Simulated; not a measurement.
# Sr2F2Bi2S4, r2SCAN: a self-consistent calculation at fixed positions

Program: an electronic-structure code (development build), plane waves with its own PAW datasets. The cell is strained, with displaced atoms. It was generated, and needn't be a real material.

## Input

Lengths are in Å, energies in eV and positions fractional. Keys for the starting density, mixing and convergence are left out.

```yaml
crystal:
  lattice:
    - [3.961749, 0.008827, 0.05098]
    - [0.008827, 3.969583, -0.025834]
    - [0.17265, -0.087489, 13.31085]
  atoms:
    - { symbol: Sr, position: [0.288742, 0.220935, 0.082116] }
    - { symbol: Sr, position: [0.766575, 0.700784, 0.88366] }
    - { symbol: F, position: [0.705023, 0.306801, 0.977097] }
    - { symbol: F, position: [0.218326, 0.770507, 0.980733] }
    - { symbol: Bi, position: [0.23901, 0.258338, 0.627409] }
    - { symbol: Bi, position: [0.806713, 0.753574, 0.384836] }
    - { symbol: S, position: [0.205053, 0.285502, 0.376315] }
    - { symbol: S, position: [0.757241, 0.76436, 0.590175] }
    - { symbol: S, position: [0.266768, 0.303459, 0.802615] }
    - { symbol: S, position: [0.802316, 0.639441, 0.193744] }
kpoints:
  mp_grid: { grid: [5, 5, 2], shift: [0.5, 0.0, 0.0] }
magnetization:
  spin_polarized: false
scf:
  occupations: { method: fermi_dirac, width: 0.014 }
  lower_state_search: "off"
hamiltonian:
  pseudopotentials: { kind: paw }
  xc: r2scan
basis:
  ecutwfc: 500
```

## Result

- Free energy: -37186.2136 eV per cell, -3718.6214 eV per atom (its zero depends on the PAW datasets)
- Energy extrapolated to zero smearing: -37186.2134 eV per cell
- Valence electrons: 88
- k-points at the start of the run: 26
- Spin: not polarised

Electrons near each atom are the smooth valence density's integral over a sphere (radii in Å: Sr 1.40, F 0.96, Bi 1.40, S 1.32). The spheres may overlap, only waves up to 11 Å⁻¹ are summed, and the values aren't ionic charges.

| Atom | Electrons |
|---|---|
| Sr 1 | 8.16 |
| Sr 2 | 8.35 |
| F 3 | 6.85 |
| F 4 | 6.80 |
| Bi 5 | 12.77 |
| Bi 6 | 12.82 |
| S 7 | 5.40 |
| S 8 | 5.36 |
| S 9 | 5.55 |
| S 10 | 5.36 |

Long-wave Fourier components of the smooth valence density, as the integral over the cell of the density times exp(-iG·r), in electrons:

| h k l | d, Å | Re | Im |
|---|---|---|---|
| 0 0 1 | 13.307 | 3.21 | 3.29 |
| 0 0 2 | 6.653 | 13.4 | 4.82 |
| 0 0 3 | 4.436 | 17.8 | 2.95 |
| 0 1 0 | 3.969 | -6.72 | -0.39 |
| 1 0 0 | 3.961 | 4.90 | -0.57 |
| 1 0 1 | 3.823 | 3.63 | -4.25 |
| 0 1 -1 | 3.817 | -10.8 | -1.00 |
| 0 1 1 | 3.790 | 5.81 | -2.23 |
| 1 0 -1 | 3.770 | -13.2 | 1.48 |
| 1 0 2 | 3.443 | -18.3 | 4.31 |
| 0 1 -2 | 3.429 | 19.3 | 3.85 |
| 0 1 2 | 3.389 | -15.7 | -1.06 |
| 1 0 -2 | 3.365 | 15.8 | -3.25 |
| 0 0 4 | 3.327 | -18.3 | 2.93 |

This state isn't known to be the ground state.
